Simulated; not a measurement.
# Pb3C6Se6, a composed functional: a self-consistent calculation at fixed positions

Program: an electronic-structure code (development build), plane waves with its own PAW datasets. The cell is a known structure type with other elements put in, then strained and with its atoms displaced. It was generated, and needn't be a real material.

## Input

Lengths are in Å, energies in eV and positions fractional. Keys for the starting density, mixing and convergence are left out.

```yaml
crystal:
  lattice:
    - [9.148446, -0.331063, -0.254625]
    - [-4.860927, 8.46918, 0.012092]
    - [-0.11241, -0.058736, 3.939797]
  atoms:
    - { symbol: Pb, position: [0.490743, 0.478615, 0.448255] }
    - { symbol: Pb, position: [0.002354, 0.520204, 0.533837] }
    - { symbol: Pb, position: [0.511779, 0.012344, 0.459102] }
    - { symbol: C, position: [0.909956, 0.8166, 0.993212] }
    - { symbol: C, position: [0.081335, 0.908335, 0.009354] }
    - { symbol: C, position: [0.18919, 0.084568, 0.986642] }
    - { symbol: C, position: [0.07207, 0.18252, 0.981426] }
    - { symbol: C, position: [0.897937, 0.077627, 0.967819] }
    - { symbol: C, position: [0.823818, 0.909391, 0.01897] }
    - { symbol: Se, position: [0.794374, 0.612926, 0.99435] }
    - { symbol: Se, position: [0.191377, 0.777889, 0.013671] }
    - { symbol: Se, position: [0.390498, 0.17673, 0.009748] }
    - { symbol: Se, position: [0.205642, 0.414183, 0.998133] }
    - { symbol: Se, position: [0.786578, 0.200997, 0.985873] }
    - { symbol: Se, position: [0.592963, 0.803251, 0.011722] }
kpoints:
  mp_grid: { grid: [3, 2, 5], shift: [0.5, 0.5, 0.5] }
magnetization:
  spin_polarized: false
scf:
  occupations: { method: fermi_dirac }
  lower_state_search: "off"
hamiltonian:
  pseudopotentials: { kind: paw }
  xc: { exchange: pbe, correlation: lyp }
basis:
  ecutwfc: 420
```

## Result

- Free energy: -69986.0714 eV per cell, -4665.7381 eV per atom (its zero depends on the PAW datasets)
- Energy extrapolated to zero smearing: -69986.0442 eV per cell
- Valence electrons: 162
- k-points at the start of the run: 15
- Spin: not polarised

Electrons near each atom are the smooth valence density's integral over a sphere (radii in Å: Pb 1.40, C 1.06, Se 1.40). The spheres may overlap, only waves up to 11 Å⁻¹ are summed, and the values aren't ionic charges.

| Atom | Electrons |
|---|---|
| Pb 1 | 11.89 |
| Pb 2 | 11.91 |
| Pb 3 | 11.93 |
| C 4 | 4.84 |
| C 5 | 4.51 |
| C 6 | 4.57 |
| C 7 | 4.17 |
| C 8 | 4.54 |
| C 9 | 4.49 |
| Se 10 | 15.61 |
| Se 11 | 15.18 |
| Se 12 | 15.86 |
| Se 13 | 15.20 |
| Se 14 | 15.19 |
| Se 15 | 15.37 |

Long-wave Fourier components of the smooth valence density, as its integral over the cell times exp(-iG·r), in electrons:

| h k l | d, Å | Re | Im |
|---|---|---|---|
| 0 1 0 | 8.285 | -2.19 | 2.66 |
| 1 -1 0 | 8.244 | -5.74 | -1.63 |
| 1 0 0 | 7.758 | -3.89 | 0.02 |
| 1 -2 0 | 4.882 | -20.6 | -1.26 |
| 1 1 0 | 4.581 | -22.7 | 8.29 |
| 2 -1 0 | 4.560 | -19.6 | -0.87 |
| 0 2 0 | 4.142 | -2.39 | -7.66 |
| 2 -2 0 | 4.122 | -1.11 | -2.27 |
| 0 0 1 | 3.934 | 65.2 | -3.69 |
| 2 0 0 | 3.879 | -4.95 | -1.72 |
| 1 0 -1 | 3.603 | 15.9 | -8.86 |
| 1 -1 -1 | 3.602 | 14.2 | 4.25 |
| 0 1 -1 | 3.598 | 13.1 | 5.43 |
| 0 1 1 | 3.510 | 16.8 | 1.89 |

This state isn't known to be the ground state.
